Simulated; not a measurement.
# SBeO4, HSE06: a self-consistent calculation at fixed positions

Program: an electronic-structure code (development build), plane waves with its own PAW datasets. The cell matches entry 1528540 of the Crystallography Open Database, at 1.024 times its volume per atom.

## Input

Lengths are in Å, energies in eV and positions fractional. Keys for the starting density, mixing and convergence are left out.

```yaml
crystal:
  lattice:
    - [0.0, 4.525518, 0.0]
    - [4.525518, 0.0, 0.0]
    - [2.262759, 2.262759, -3.477291]
  atoms:
    - { symbol: S, position: [0.0, 0.0, 0.0] }
    - { symbol: Be, position: [0.75, 0.25, 0.5] }
    - { symbol: O, position: [0.364, 0.002, 0.74] }
    - { symbol: O, position: [0.998, 0.104, 0.26] }
    - { symbol: O, position: [0.896, 0.258, 0.74] }
    - { symbol: O, position: [0.742, 0.636, 0.26] }
kpoints:
  mp_grid: { grid: [3, 3, 3], shift: [0, 0, 0] }
magnetization:
  spin_polarized: false
scf:
  occupations: { method: fermi_dirac }
hamiltonian:
  pseudopotentials: { kind: paw }
  xc: hse06
total_charge: -2
basis:
  ecutwfc: 420
```

## Result

The hybrid ran on the mesh above. Its free energy and density were then corrected to a 5×5×5 mesh, by adding the change that a PBE run showed between the two meshes.

- Free energy: -3245.1304 eV per cell, -540.8551 eV per atom (its zero depends on the PAW datasets)
- Valence electrons: 34
- k-points at the start of the run: 6
- Spin: not polarised

Electrons near each atom are the smooth valence density's integral over a sphere (radii in Å: S 1.32, Be 1.31, O 0.95). The spheres may overlap, only waves up to 11 Å⁻¹ are summed, and the values aren't ionic charges.

| Atom | Electrons |
|---|---|
| S 1 | 9.93 |
| Be 2 | 5.44 |
| O 3 | 6.10 |
| O 4 | 6.10 |
| O 5 | 6.10 |
| O 6 | 6.10 |

Long-wave Fourier components of the smooth valence density, as its integral over the cell times exp(-iG·r), in electrons:

| h k l | d, Å | Re | Im |
|---|---|---|---|
| 0 1 0 | 3.793 | 8.60 | -5.14 |
| 0 1 1 | 3.793 | 8.60 | 5.14 |
| 1 0 0 | 3.793 | 8.60 | 5.14 |
| 1 0 1 | 3.793 | 8.60 | -5.14 |
| 0 0 1 | 3.477 | 0.95 | 0.00 |
| 1 1 1 | 3.200 | 3.27 | 0.00 |
| 1 -1 0 | 3.200 | 3.27 | 0.00 |
| 1 1 0 | 2.355 | 1.57 | -10.6 |
| 1 1 2 | 2.355 | 1.57 | 10.6 |
| 1 -1 1 | 2.355 | 1.57 | -10.6 |
| 1 -1 -1 | 2.355 | 1.57 | 10.6 |
| 0 2 1 | 2.263 | -5.82 | 0.00 |
| 2 0 1 | 2.263 | -5.82 | 0.00 |
| 0 1 2 | 2.063 | -3.05 | 2.33 |

This state isn't known to be the ground state.
